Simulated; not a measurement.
# Si6N8, r2SCAN: a self-consistent calculation at fixed positions

Program: an electronic-structure code (development build), plane waves with its own PAW datasets. The cell is a slab in vacuum. It was generated, and needn't be a real material.

## Input

Lengths are in Å, energies in eV and positions fractional. Keys for the starting density, mixing and convergence are left out.

```yaml
crystal:
  lattice:
    - [2.875142, 0.0, 0.0]
    - [-0.20554, -7.649508, 0.0]
    - [0.0, 0.0, 22.45784972]
  atoms:
    - { symbol: Si, position: [0.275617, 0.218551, 0.37848682] }
    - { symbol: Si, position: [0.788025, 0.942186, 0.44864381] }
    - { symbol: Si, position: [0.278387, 0.959283, 0.56907643] }
    - { symbol: Si, position: [0.819342, 0.270989, 0.62151319] }
    - { symbol: Si, position: [0.342182, 0.574739, 0.55349861] }
    - { symbol: Si, position: [0.792253, 0.541981, 0.43471174] }
    - { symbol: "N", position: [0.270902, 0.436493, 0.40844523] }
    - { symbol: "N", position: [0.767699, 0.125915, 0.39954334] }
    - { symbol: "N", position: [0.289577, 0.949359, 0.49000617] }
    - { symbol: "N", position: [0.780159, 0.08357, 0.59033616] }
    - { symbol: "N", position: [0.336284, 0.407584, 0.6021726] }
    - { symbol: "N", position: [0.763641, 0.563815, 0.51262556] }
    - { symbol: "N", position: [0.315483, 0.762183, 0.60240723] }
    - { symbol: "N", position: [0.746441, 0.765256, 0.39757472] }
kpoints:
  mp_grid: { grid: [6, 3, 1], shift: [0.5, 0.5, 0.0] }
magnetization:
  spin_polarized: false
scf:
  occupations: { method: methfessel_paxton, width: 0.1279 }
  lower_state_search: "off"
hamiltonian:
  pseudopotentials: { kind: paw }
  xc: r2scan
efield:
  axis: 3
  dipole_correction: true
  amplitude: -0.156
basis:
  ecutwfc: 500
```

## Result

- Free energy: -6918.9136 eV per cell, -494.2081 eV per atom (its zero depends on the PAW datasets)
- Energy extrapolated to zero smearing: -6918.9146 eV per cell
- Valence electrons: 64
- k-points at the start of the run: 9
- Spin: not polarised

Electrons near each atom are the smooth valence density's integral over a sphere (radii in Å: Si 1.40, N 1.02). The spheres may overlap, only waves up to 11 Å⁻¹ are summed, and the values aren't ionic charges.

| Atom | Electrons |
|---|---|
| Si 1 | 5.01 |
| Si 2 | 5.55 |
| Si 3 | 5.40 |
| Si 4 | 4.83 |
| Si 5 | 5.97 |
| Si 6 | 5.11 |
| N 7 | 5.26 |
| N 8 | 5.40 |
| N 9 | 5.37 |
| N 10 | 5.38 |
| N 11 | 5.24 |
| N 12 | 5.43 |
| N 13 | 4.96 |
| N 14 | 4.80 |

Long-wave Fourier components of the smooth valence density, as its integral over the cell times exp(-iG·r), in electrons:

| h k l | d, Å | Re | Im |
|---|---|---|---|
| 0 0 1 | 22.458 | -54.3 | 0.27 |
| 0 0 2 | 11.229 | 30.0 | -0.40 |
| 0 1 0 | 7.649 | 0.33 | 0.93 |
| 0 0 3 | 7.486 | -2.52 | 0.36 |
| 0 1 1 | 7.241 | -0.60 | -2.65 |
| 0 1 -1 | 7.241 | -0.03 | -1.63 |
| 0 1 2 | 6.322 | 0.78 | 5.37 |
| 0 1 -2 | 6.322 | -0.22 | 4.16 |
| 0 0 4 | 5.614 | -17.0 | -0.24 |
| 0 1 3 | 5.350 | -0.80 | -7.04 |
| 0 1 -3 | 5.350 | 0.33 | -6.49 |
| 0 1 4 | 4.526 | 0.67 | 6.83 |
| 0 1 -4 | 4.526 | -0.28 | 6.87 |
| 0 0 5 | 4.492 | 22.9 | 0.13 |

This state isn't known to be the ground state.
